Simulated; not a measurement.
# Eu2K2Se2, PBE0: a self-consistent calculation at fixed positions

Program: an electronic-structure code (development build), plane waves with its own PAW datasets. The cell is a known structure type with other elements put in, at an estimated volume. It was generated, and needn't be a real material.

## Input

Lengths are in Å, energies in eV and positions fractional. Keys for the starting density, mixing and convergence are left out.

```yaml
crystal:
  lattice:
    - [4.889425, 0.0, 0.0]
    - [0.0, 4.889425, 0.0]
    - [0.0, 0.0, 7.838018]
  atoms:
    - { symbol: Eu, position: [0.75, 0.25, 0.0] }
    - { symbol: Eu, position: [0.25, 0.75, 0.0] }
    - { symbol: K, position: [0.25, 0.25, 0.6453] }
    - { symbol: K, position: [0.75, 0.75, 0.3547] }
    - { symbol: Se, position: [0.25, 0.25, 0.1996] }
    - { symbol: Se, position: [0.75, 0.75, 0.8004] }
kpoints:
  mp_grid: { grid: [2, 2, 1], shift: [0, 0, 0] }
magnetization:
  spin_polarized: false
scf:
  occupations: { method: fermi_dirac }
hamiltonian:
  pseudopotentials: { kind: paw }
  xc: pbe0
basis:
  ecutwfc: 420
```

## Result

The hybrid ran on the mesh above. Its free energy and density were then corrected to a 4×4×3 mesh, by adding the change that a PBE run showed between the two meshes.

- Free energy: -31541.8292 eV per cell, -5256.9715 eV per atom (its zero depends on the PAW datasets)
- Valence electrons: 84
- Spin: not polarised

Electrons near each atom are the smooth valence density's integral over a sphere (radii in Å: Eu 1.40, K 1.40, Se 1.40). The spheres may overlap, only waves up to 11 Å⁻¹ are summed, and the values aren't ionic charges.

| Atom | Electrons |
|---|---|
| Eu 1 | 14.74 |
| Eu 2 | 14.74 |
| K 3 | 7.88 |
| K 4 | 7.88 |
| Se 5 | 15.14 |
| Se 6 | 15.14 |

Long-wave Fourier components of the smooth valence density, as its integral over the cell times exp(-iG·r), in electrons:

| h k l | d, Å | Re | Im |
|---|---|---|---|
| 0 0 1 | 7.838 | 30.3 | 0.00 |
| 0 1 1 | 4.148 | -14.5 | 0.00 |
| 0 1 -1 | 4.148 | 14.5 | 0.00 |
| 1 0 1 | 4.148 | -14.5 | 0.00 |
| 1 0 -1 | 4.148 | 14.5 | 0.00 |
| 0 0 2 | 3.919 | -0.02 | 0.00 |
| 1 1 0 | 3.457 | -14.1 | 0.00 |
| 1 -1 0 | 3.457 | 14.1 | 0.00 |
| 1 1 1 | 3.163 | 19.3 | 0.00 |
| 1 1 -1 | 3.163 | 19.3 | 0.00 |
| 1 -1 1 | 3.163 | -19.3 | 0.00 |
| 1 -1 -1 | 3.163 | -19.3 | 0.00 |
| 0 1 2 | 3.058 | -22.8 | 0.00 |
| 0 1 -2 | 3.058 | 22.8 | 0.00 |

A later search on this cell and these settings reached a lower state, so the state above isn't the ground state.
